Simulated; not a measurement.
# I2O2Cl2, r2SCAN: a self-consistent calculation at fixed positions

Program: an electronic-structure code (development build), plane waves with its own PAW datasets. The cell is strained, with displaced atoms. It was generated, and needn't be a real material.

## Input

Lengths are in Å, energies in eV and positions fractional. Keys for the starting density, mixing and convergence are left out.

```yaml
crystal:
  lattice:
    - [3.834717, 0.064477, 0.031502]
    - [0.05588, 3.559915, 0.005085]
    - [0.062617, 0.011662, 7.974498]
  atoms:
    - { symbol: I, position: [0.009079, 0.52566, 0.128892] }
    - { symbol: I, position: [0.522105, 0.000358, 0.879249] }
    - { symbol: O, position: [0.00908, 0.000809, 0.974082] }
    - { symbol: O, position: [0.497035, 0.504935, 0.040909] }
    - { symbol: Cl, position: [0.016934, 0.015657, 0.326073] }
    - { symbol: Cl, position: [0.504076, 0.501581, 0.667132] }
kpoints:
  mp_grid: { grid: [5, 5, 3], shift: [0.0, 0.5, 0.0] }
magnetization:
  spin_polarized: false
scf:
  occupations: { method: fermi_dirac }
  lower_state_search: "off"
hamiltonian:
  pseudopotentials: { kind: paw }
  xc: r2scan
basis:
  ecutwfc: 500
```

## Result

- Free energy: -18346.4322 eV per cell, -3057.7387 eV per atom (its zero depends on the PAW datasets)
- Energy extrapolated to zero smearing: -18346.3959 eV per cell
- Valence electrons: 60
- k-points at the start of the run: 38
- Spin: not polarised

Electrons near each atom are the smooth valence density's integral over a sphere (radii in Å: I 1.40, O 0.95, Cl 1.28). The spheres may overlap, only waves up to 11 Å⁻¹ are summed, and the values aren't ionic charges.

| Atom | Electrons |
|---|---|
| I 1 | 15.56 |
| I 2 | 15.43 |
| O 3 | 5.85 |
| O 4 | 5.84 |
| Cl 5 | 6.41 |
| Cl 6 | 6.33 |

Long-wave Fourier components of the smooth valence density, as its integral over the cell times exp(-iG·r), in electrons:

| h k l | d, Å | Re | Im |
|---|---|---|---|
| 0 0 1 | 7.974 | 26.9 | -1.18 |
| 0 0 2 | 3.987 | 4.14 | -1.10 |
| 1 0 0 | 3.833 | 0.02 | 0.24 |
| 0 1 0 | 3.558 | 0.12 | 1.53 |
| 1 0 1 | 3.476 | -2.10 | -20.5 |
| 1 0 -1 | 3.433 | 1.88 | 21.2 |
| 0 1 1 | 3.253 | 1.65 | 11.4 |
| 0 1 -1 | 3.247 | -0.17 | -8.61 |
| 1 0 2 | 2.785 | -2.30 | -10.0 |
| 1 0 -2 | 2.741 | 0.57 | 9.83 |
| 0 1 2 | 2.658 | 2.79 | 26.1 |
| 0 0 3 | 2.658 | -0.26 | 0.44 |
| 0 1 -2 | 2.651 | -0.72 | -25.7 |
| 1 1 0 | 2.651 | -3.94 | 2.21 |

This state isn't known to be the ground state.
